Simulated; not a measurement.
# In4Ni2S8, a composed functional: a self-consistent calculation at fixed positions

Program: an electronic-structure code (development build), plane waves with its own PAW datasets. The cell is strained, with displaced atoms. It was generated, and needn't be a real material.

## Input

Lengths are in Å, energies in eV and positions fractional. Keys for the starting density, mixing and convergence are left out.

```yaml
crystal:
  lattice:
    - [0.002825, 5.439, 5.428374]
    - [5.423116, -0.005745, 5.436945]
    - [5.448207, 5.472661, -0.030836]
  atoms:
    - { symbol: In, position: [0.624707, 0.644341, 0.60115] }
    - { symbol: In, position: [0.117368, 0.642352, 0.601838] }
    - { symbol: In, position: [0.619751, 0.618872, 0.145821] }
    - { symbol: In, position: [0.599365, 0.140027, 0.631811] }
    - { symbol: Ni, position: [0.986788, 0.027338, 0.983079] }
    - { symbol: Ni, position: [0.273423, 0.249721, 0.233261] }
    - { symbol: S, position: [0.368581, 0.41278, 0.371615] }
    - { symbol: S, position: [0.407, 0.884617, 0.848126] }
    - { symbol: S, position: [0.383076, 0.407732, 0.836196] }
    - { symbol: S, position: [0.886709, 0.39842, 0.855338] }
    - { symbol: S, position: [0.867572, 0.38694, 0.39757] }
    - { symbol: S, position: [0.874885, 0.872182, 0.848179] }
    - { symbol: S, position: [0.380258, 0.859652, 0.404113] }
    - { symbol: S, position: [0.847936, 0.885088, 0.369723] }
kpoints:
  mp_grid: { grid: [3, 3, 3], shift: [0.0, 0.5, 0.5] }
magnetization:
  spin_polarized: false
scf:
  occupations: { method: fermi_dirac, width: 0.0126 }
  lower_state_search: "off"
hamiltonian:
  pseudopotentials: { kind: paw }
  xc: { exchange: rpw86, correlation: pbe }
basis:
  ecutwfc: 420
```

## Result

- Free energy: -41652.5126 eV per cell, -2975.1795 eV per atom (its zero depends on the PAW datasets)
- Energy extrapolated to zero smearing: -41652.5048 eV per cell
- Valence electrons: 136
- k-points at the start of the run: 14
- Spin: not polarised

Electrons near each atom are the smooth valence density's integral over a sphere (radii in Å: In 1.40, Ni 1.38, S 1.32). The spheres may overlap, only waves up to 11 Å⁻¹ are summed, and the values aren't ionic charges.

| Atom | Electrons |
|---|---|
| In 1 | 11.54 |
| In 2 | 11.44 |
| In 3 | 11.32 |
| In 4 | 11.41 |
| Ni 5 | 17.16 |
| Ni 6 | 17.09 |
| S 7 | 5.35 |
| S 8 | 5.28 |
| S 9 | 5.29 |
| S 10 | 5.26 |
| S 11 | 5.25 |
| S 12 | 5.23 |
| S 13 | 5.36 |
| S 14 | 5.28 |

Long-wave Fourier components of the smooth valence density, as its integral over the cell times exp(-iG·r), in electrons:

| h k l | d, Å | Re | Im |
|---|---|---|---|
| 0 0 1 | 6.324 | -3.84 | 1.11 |
| 0 1 0 | 6.285 | -0.52 | -0.64 |
| 1 1 1 | 6.277 | 1.44 | 0.78 |
| 1 0 0 | 6.272 | -3.90 | 0.74 |
| 1 0 1 | 5.458 | 2.53 | 3.66 |
| 1 1 0 | 5.448 | -1.02 | 0.97 |
| 0 1 1 | 5.434 | 3.33 | -3.24 |
| 0 1 -1 | 3.870 | 29.0 | -11.6 |
| 1 1 2 | 3.861 | 29.8 | 0.73 |
| 1 0 -1 | 3.855 | 29.5 | -3.66 |
| 2 1 1 | 3.842 | 29.3 | -0.31 |
| 1 -1 0 | 3.841 | 29.2 | 1.56 |
| 1 2 1 | 3.840 | 29.9 | -2.10 |
| 1 0 2 | 3.302 | 24.3 | 28.0 |

This state isn't known to be the ground state.
